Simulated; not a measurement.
# Au3S4, PBE with spin-orbit coupling: a self-consistent calculation at fixed positions

Program: an electronic-structure code (development build), plane waves with its own PAW datasets. The cell is a known structure type with other elements put in, at an estimated volume. It was generated, and needn't be a real material.

## Input

Lengths are in Å, energies in eV and positions fractional. Keys for the starting density, mixing and convergence are left out.

```yaml
crystal:
  lattice:
    - [0.0, 3.644324, 0.0]
    - [-2.926062, -1.822162, 5.340785]
    - [6.093935, -1.822162, 0.0]
  atoms:
    - { symbol: Au, position: [0.0, 0.0, 0.0] }
    - { symbol: Au, position: [0.0, 0.25, 0.75] }
    - { symbol: Au, position: [0.0, 0.75, 0.25] }
    - { symbol: S, position: [0.33333, 0.458, 0.20866] }
    - { symbol: S, position: [0.66667, 0.542, 0.79134] }
    - { symbol: S, position: [0.33333, 0.958, 0.70866] }
    - { symbol: S, position: [0.66667, 0.042, 0.29134] }
kpoints:
  mp_grid: { grid: [6, 4, 4], shift: [0.5, 0.0, 0.5] }
magnetization:
  noncollinear: true
  spin_orbit: true
scf:
  occupations: { method: fermi_dirac }
hamiltonian:
  pseudopotentials: { kind: paw_fr }
  xc: pbe
basis:
  ecutwfc: 420
```

## Result

- Free energy: -43164.9239 eV per cell, -6166.4177 eV per atom (its zero depends on the PAW datasets)
- Energy extrapolated to zero smearing: -43164.8494 eV per cell
- Valence electrons: 81
- k-points at the start of the run: 48
- Spin: spinor wavefunctions, with every site's spin moment under 0.01 μB

Electrons near each atom are the smooth valence density's integral over a sphere (radii in Å: Au 1.40, S 1.32). The spheres may overlap, only waves up to 11 Å⁻¹ are summed, and the values aren't ionic charges.

| Atom | Electrons |
|---|---|
| Au 1 | 18.25 |
| Au 2 | 18.15 |
| Au 3 | 18.15 |
| S 4 | 5.43 |
| S 5 | 5.43 |
| S 6 | 5.54 |
| S 7 | 5.54 |

Long-wave Fourier components of the smooth valence density, as its integral over the cell times exp(-iG·r), in electrons:

| h k l | d, Å | Re | Im |
|---|---|---|---|
| 0 0 1 | 5.344 | 16.0 | 0.00 |
| 0 1 0 | 5.341 | 15.9 | 0.00 |
| 0 1 -1 | 5.241 | -15.8 | 0.00 |
| 1 0 -1 | 3.442 | 12.9 | 0.00 |
| 1 -1 0 | 3.442 | 12.9 | 0.00 |
| 1 -1 -1 | 3.143 | 30.7 | 0.00 |
| 1 0 0 | 3.143 | 30.7 | 0.00 |
| 0 1 1 | 3.105 | 30.5 | 0.00 |
| 0 1 -2 | 3.046 | 11.7 | 0.00 |
| 0 2 -1 | 3.044 | 11.7 | 0.00 |
| 1 0 -2 | 2.696 | -3.19 | 0.00 |
| 1 -1 1 | 2.696 | -3.20 | 0.00 |
| 1 -2 0 | 2.695 | -17.8 | 0.00 |
| 1 1 -1 | 2.695 | -17.8 | 0.00 |

This state isn't known to be the ground state.
